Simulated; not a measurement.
# O2BCH3, a composed functional: a self-consistent calculation at fixed positions

Program: an electronic-structure code (development build), plane waves with its own PAW datasets. The system is an isolated atom, molecule or cluster in a periodic box.

## Input

Lengths are in Å, energies in eV and positions fractional. Keys for the starting density, mixing and convergence are left out.

```yaml
crystal:
  lattice:
    - [14.080141, 0.0, 0.0]
    - [0.0, 14.387517, 0.0]
    - [0.0, 0.0, 13.403373]
  atoms:
    - { symbol: O, position: [0.403687661, 0.395063234, 0.42407079] }
    - { symbol: B, position: [0.4323861, 0.46570931, 0.478074432] }
    - { symbol: O, position: [0.464452574, 0.548685085, 0.534606123] }
    - { symbol: C, position: [0.571316309, 0.543348601, 0.53528056] }
    - { symbol: H, position: [0.588704605, 0.4891718, 0.572482865] }
    - { symbol: H, position: [0.596312339, 0.541594406, 0.461509282] }
    - { symbol: H, position: [0.593811681, 0.604936766, 0.57592921] }
kpoints:
  mp_grid: { grid: [1, 1, 1], shift: [0.0, 0.0, 0.0] }
magnetization:
  spin_polarized: false
scf:
  occupations: { method: fermi_dirac }
  lower_state_search: "off"
hamiltonian:
  pseudopotentials: { kind: paw }
  xc: { exchange: r2scan, correlation: pbe }
basis:
  ecutwfc: 500
```

## Result

- Free energy: -1592.5257 eV per cell, -227.5037 eV per atom (its zero depends on the PAW datasets)
- Energy extrapolated to zero smearing: -1592.5257 eV per cell
- Valence electrons: 22
- k-points at the start of the run: 1
- Spin: not polarised

Electrons near each atom are the smooth valence density's integral over a sphere (radii in Å: O 0.95, B 1.15, C 1.06, H 0.66). The spheres may overlap, only waves up to 11 Å⁻¹ are summed, and the values aren't ionic charges.

| Atom | Electrons |
|---|---|
| O 1 | 5.75 |
| B 2 | 4.01 |
| O 3 | 5.82 |
| C 4 | 4.78 |
| H 5 | 1.09 |
| H 6 | 0.94 |
| H 7 | 0.89 |

Long-wave Fourier components of the smooth valence density, as its integral over the cell times exp(-iG·r), in electrons:

| h k l | d, Å | Re | Im |
|---|---|---|---|
| 0 1 0 | 14.387 | -19.5 | -0.78 |
| 1 0 0 | 14.080 | -19.2 | -2.79 |
| 0 0 1 | 13.403 | -20.3 | -0.47 |
| 1 1 0 | 10.063 | 14.3 | 2.39 |
| 1 -1 0 | 10.063 | 19.9 | 1.78 |
| 0 1 1 | 9.807 | 15.4 | 0.48 |
| 0 1 -1 | 9.807 | 20.7 | 0.43 |
| 1 0 1 | 9.708 | 15.6 | 2.58 |
| 1 0 -1 | 9.708 | 19.9 | 2.31 |
| 1 1 1 | 8.047 | -9.47 | -0.75 |
| 1 1 -1 | 8.047 | -17.3 | -3.02 |
| 1 -1 1 | 8.047 | -18.8 | -2.46 |
| 1 -1 -1 | 8.047 | -17.9 | -1.07 |
| 0 2 0 | 7.194 | 13.2 | 0.35 |

This state isn't known to be the ground state.
